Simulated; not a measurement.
# CmAs, a composed functional: a self-consistent calculation at fixed positions

Program: an electronic-structure code (development build), plane waves with its own PAW datasets. The cell matches entry 1008976 of the Crystallography Open Database, at 1.020 times its volume per atom.

## Input

Lengths are in Å, energies in eV and positions fractional. Keys for the starting density, mixing and convergence are left out.

```yaml
crystal:
  lattice:
    - [0.0, 2.970529, 2.970529]
    - [2.970529, 0.0, 2.970529]
    - [2.970529, 2.970529, 0.0]
  atoms:
    - { symbol: Cm, position: [0.5, 0.5, 0.5] }
    - { symbol: As, position: [0.0, 0.0, 0.0] }
kpoints:
  mp_grid: { grid: [5, 5, 5], shift: [0.0, 0.0, 0.0] }
magnetization:
  spin_polarized: false
scf:
  occupations: { method: fermi_dirac }
  lower_state_search: standard
hamiltonian:
  pseudopotentials: { kind: paw }
  xc: { exchange: r2scan, correlation: pbe }
basis:
  ecutwfc: 500
```

## Result

- Free energy: -21058.9984 eV per cell, -10529.4992 eV per atom (its zero depends on the PAW datasets)
- Energy extrapolated to zero smearing: -21058.9516 eV per cell
- Valence electrons: 33
- k-points at the start of the run: 63 (the crystal's symmetry wasn't imposed)
- Spin: not polarised

Electrons near each atom are the smooth valence density's integral over a sphere (radii in Å: Cm 1.40, As 1.40). The spheres may overlap, only waves up to 11 Å⁻¹ are summed, and the values aren't ionic charges.

| Atom | Electrons |
|---|---|
| Cm 1 | 15.39 |
| As 2 | 14.28 |

Long-wave Fourier components of the smooth valence density, as its integral over the cell times exp(-iG·r), in electrons:

| h k l | d, Å | Re | Im |
|---|---|---|---|
| 0 0 1 | 3.430 | 0.17 | 0.00 |
| 0 1 0 | 3.430 | 0.12 | 0.00 |
| 1 0 0 | 3.430 | 0.17 | 0.00 |
| 1 1 1 | 3.430 | 0.17 | 0.00 |
| 0 1 1 | 2.970 | 19.6 | 0.00 |
| 1 0 1 | 2.970 | 19.6 | 0.00 |
| 1 1 0 | 2.970 | 19.6 | 0.00 |
| 0 1 -1 | 2.100 | 13.5 | 0.00 |
| 1 0 -1 | 2.100 | 13.5 | 0.00 |
| 1 1 2 | 2.100 | 13.5 | 0.00 |
| 1 2 1 | 2.100 | 13.5 | 0.00 |
| 1 -1 0 | 2.100 | 13.5 | 0.00 |
| 2 1 1 | 2.100 | 13.5 | 0.00 |
| 0 1 2 | 1.791 | 1.79 | 0.00 |

This state isn't known to be the ground state.
